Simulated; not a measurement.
# BiAgCs2Br5Cl, PBE: a self-consistent calculation at fixed positions

Program: an electronic-structure code (development build), plane waves with its own PAW datasets. The cell is a crystal's, with a point defect. It was generated, and needn't be a real material.

## Input

Lengths are in Å, energies in eV and positions fractional. Keys for the starting density, mixing and convergence are left out.

```yaml
crystal:
  lattice:
    - [0.114525, 5.772772, 5.835584]
    - [5.834188, 0.046715, 5.903394]
    - [5.705299, 5.711693, 0.175604]
  atoms:
    - { symbol: Bi, position: [0.033767, 0.978968, 0.981458] }
    - { symbol: Ag, position: [0.487653, 0.520058, 0.491879] }
    - { symbol: Cs, position: [0.252559, 0.243421, 0.268425] }
    - { symbol: Cs, position: [0.742166, 0.742311, 0.770415] }
    - { symbol: Br, position: [0.246267, 0.765052, 0.266516] }
    - { symbol: Br, position: [0.290638, 0.722741, 0.750079] }
    - { symbol: Br, position: [0.764252, 0.228771, 0.751195] }
    - { symbol: Cl, position: [0.755643, 0.253216, 0.218724] }
    - { symbol: Br, position: [0.220476, 0.262705, 0.791771] }
    - { symbol: Br, position: [0.749128, 0.767736, 0.227189] }
kpoints:
  mp_grid: { grid: [3, 3, 3], shift: [0.0, 0.5, 0.0] }
magnetization:
  spin_polarized: false
scf:
  occupations: { method: fermi_dirac }
  lower_state_search: "off"
hamiltonian:
  pseudopotentials: { kind: paw }
  xc: pbe
basis:
  ecutwfc: 420
```

## Result

- Free energy: -46335.4075 eV per cell, -4633.5408 eV per atom (its zero depends on the PAW datasets)
- Energy extrapolated to zero smearing: -46335.4075 eV per cell
- Valence electrons: 94
- k-points at the start of the run: 14
- Spin: not polarised

Electrons near each atom are the smooth valence density's integral over a sphere (radii in Å: Bi 1.40, Ag 1.40, Cs 1.40, Br 1.40, Cl 1.28). The spheres may overlap, only waves up to 11 Å⁻¹ are summed, and the values aren't ionic charges.

| Atom | Electrons |
|---|---|
| Bi 1 | 12.57 |
| Ag 2 | 17.85 |
| Cs 3 | 6.67 |
| Cs 4 | 6.67 |
| Br 5 | 6.09 |
| Br 6 | 6.10 |
| Br 7 | 6.05 |
| Cl 8 | 6.15 |
| Br 9 | 6.06 |
| Br 10 | 6.06 |

Long-wave Fourier components of the smooth valence density, as its integral over the cell times exp(-iG·r), in electrons:

| h k l | d, Å | Re | Im |
|---|---|---|---|
| 1 1 1 | 6.753 | -5.21 | 0.29 |
| 0 1 0 | 6.681 | -4.20 | 3.41 |
| 1 0 0 | 6.577 | -4.82 | -3.32 |
| 0 0 1 | 6.484 | -1.57 | 0.23 |
| 1 1 0 | 5.777 | 27.5 | -3.50 |
| 1 0 1 | 5.718 | 27.1 | 3.28 |
| 0 1 1 | 5.709 | 26.1 | -1.41 |
| 1 2 1 | 4.149 | 25.1 | -0.34 |
| 2 1 1 | 4.103 | 25.8 | -1.32 |
| 1 -1 0 | 4.046 | 24.5 | 3.36 |
| 1 1 2 | 4.034 | 24.7 | -0.53 |
| 0 1 -1 | 4.026 | 25.8 | -1.56 |
| 1 0 -1 | 3.977 | 24.8 | -0.42 |
| 2 2 1 | 3.535 | -5.69 | -0.28 |

This state isn't known to be the ground state.
